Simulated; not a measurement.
# TiNi, r2SCANh: a self-consistent calculation at fixed positions

Program: an electronic-structure code (development build), plane waves with its own PAW datasets. The cell is a known structure type with other elements put in, at an estimated volume. It was generated, and needn't be a real material.

## Input

Lengths are in Å, energies in eV and positions fractional. Keys for the starting density, mixing and convergence are left out.

```yaml
crystal:
  lattice:
    - [2.941864, 0.0, 0.0]
    - [0.0, 2.941864, 0.0]
    - [0.0, 0.0, 2.941864]
  atoms:
    - { symbol: Ti, position: [0.5, 0.5, 0.5] }
    - { symbol: Ni, position: [0.0, 0.0, 0.0] }
kpoints:
  mp_grid: { grid: [4, 4, 4], shift: [0, 0, 0] }
magnetization:
  spin_polarized: false
scf:
  occupations: { method: fermi_dirac, width: 0.0615 }
hamiltonian:
  pseudopotentials: { kind: paw }
  xc: r2scanh
basis:
  ecutwfc: 500
```

## Result

The hybrid ran on the mesh above. Its free energy and density were then corrected to a 6×6×6 mesh, by adding the change that an r2SCAN run showed between the two meshes.

- Free energy: -8348.3100 eV per cell, -4174.1550 eV per atom (its zero depends on the PAW datasets)
- Valence electrons: 30
- k-points at the start of the run: 10
- Spin: not polarised

Electrons near each atom are the smooth valence density's integral over a sphere (radii in Å: Ti 1.40, Ni 1.38). The spheres may overlap, only waves up to 11 Å⁻¹ are summed, and the values aren't ionic charges.

| Atom | Electrons |
|---|---|
| Ti 1 | 11.26 |
| Ni 2 | 18.08 |

Long-wave Fourier components of the smooth valence density, as its integral over the cell times exp(-iG·r), in electrons:

| h k l | d, Å | Re | Im |
|---|---|---|---|
| 0 0 1 | 2.942 | 6.42 | 0.00 |
| 0 1 0 | 2.942 | 6.42 | 0.00 |
| 1 0 0 | 2.942 | 6.42 | 0.00 |
| 0 1 1 | 2.080 | 15.8 | 0.00 |
| 0 1 -1 | 2.080 | 15.8 | 0.00 |
| 1 0 1 | 2.080 | 15.8 | 0.00 |
| 1 0 -1 | 2.080 | 15.8 | 0.00 |
| 1 1 0 | 2.080 | 15.8 | 0.00 |
| 1 -1 0 | 2.080 | 15.8 | 0.00 |
| 1 1 1 | 1.698 | 5.14 | 0.00 |
| 1 1 -1 | 1.698 | 5.14 | 0.00 |
| 1 -1 1 | 1.698 | 5.14 | 0.00 |
| 1 -1 -1 | 1.698 | 5.14 | 0.00 |
| 0 0 2 | 1.471 | 10.5 | 0.00 |

This state isn't known to be the ground state.
